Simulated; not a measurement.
# Si4Se8, r2SCAN: a self-consistent calculation at fixed positions

Program: an electronic-structure code (development build), plane waves with its own PAW datasets. The cell is a slab in vacuum. It was generated, and needn't be a real material.

## Input

Lengths are in Å, energies in eV and positions fractional. Keys for the starting density, mixing and convergence are left out.

```yaml
crystal:
  lattice:
    - [6.039956, 0.0, 0.0]
    - [-3.103842, -5.731576, 0.0]
    - [0.0, 0.0, 23.256632]
  atoms:
    - { symbol: Si, position: [0.248067, 0.108532, 0.046381] }
    - { symbol: Si, position: [0.894716, 0.531374, 0.272887] }
    - { symbol: Si, position: [0.625243, 0.007731, 0.045888] }
    - { symbol: Si, position: [0.383722, 0.527711, 0.273514] }
    - { symbol: Se, position: [0.060124, 0.357374, 0.023445] }
    - { symbol: Se, position: [0.817006, 0.783805, 0.247362] }
    - { symbol: Se, position: [0.771793, 0.831916, 0.073717] }
    - { symbol: Se, position: [0.510773, 0.231128, 0.29239] }
    - { symbol: Se, position: [0.477781, 0.134632, 0.114859] }
    - { symbol: Se, position: [0.14817, 0.572656, 0.348102] }
    - { symbol: Se, position: [0.123889, 0.478291, 0.191265] }
    - { symbol: Se, position: [0.791558, 0.876529, 0.414875] }
kpoints:
  mp_grid: { grid: [4, 3, 1], shift: [0.0, 0.5, 0.0] }
magnetization:
  spin_polarized: false
scf:
  occupations: { method: gaussian, width: 0.2713 }
  lower_state_search: "off"
hamiltonian:
  pseudopotentials: { kind: paw }
  xc: r2scan
basis:
  ecutwfc: 500
```

## Result

- Free energy: -46377.0202 eV per cell, -3864.7517 eV per atom (its zero depends on the PAW datasets)
- Energy extrapolated to zero smearing: -46376.8110 eV per cell
- Valence electrons: 144
- k-points at the start of the run: 7
- Spin: not polarised

Electrons near each atom are the smooth valence density's integral over a sphere (radii in Å: Si 1.40, Se 1.40). The spheres may overlap, only waves up to 11 Å⁻¹ are summed, and the values aren't ionic charges.

| Atom | Electrons |
|---|---|
| Si 1 | 3.42 |
| Si 2 | 4.06 |
| Si 3 | 4.21 |
| Si 4 | 3.28 |
| Se 5 | 14.92 |
| Se 6 | 15.32 |
| Se 7 | 15.42 |
| Se 8 | 15.08 |
| Se 9 | 15.37 |
| Se 10 | 15.08 |
| Se 11 | 14.98 |
| Se 12 | 14.52 |

Long-wave Fourier components of the smooth valence density, as its integral over the cell times exp(-iG·r), in electrons:

| h k l | d, Å | Re | Im |
|---|---|---|---|
| 0 0 1 | 23.257 | 27.1 | -96.9 |
| 0 0 2 | 11.628 | -12.7 | -8.99 |
| 0 0 3 | 7.752 | 26.1 | -19.6 |
| 0 0 4 | 5.814 | 4.51 | -27.3 |
| 0 1 0 | 5.732 | -4.91 | 3.76 |
| 0 1 1 | 5.565 | 8.80 | -9.08 |
| 0 1 -1 | 5.565 | -2.98 | -27.8 |
| 1 -1 0 | 5.376 | 2.95 | 14.6 |
| 1 0 0 | 5.311 | 13.1 | 12.0 |
| 1 -1 1 | 5.238 | -4.27 | 7.50 |
| 1 -1 -1 | 5.238 | -3.35 | 5.85 |
| 1 0 1 | 5.178 | 8.05 | -6.92 |
| 1 0 -1 | 5.178 | -4.05 | -0.15 |
| 0 1 2 | 5.141 | 7.01 | -13.2 |

This state isn't known to be the ground state.
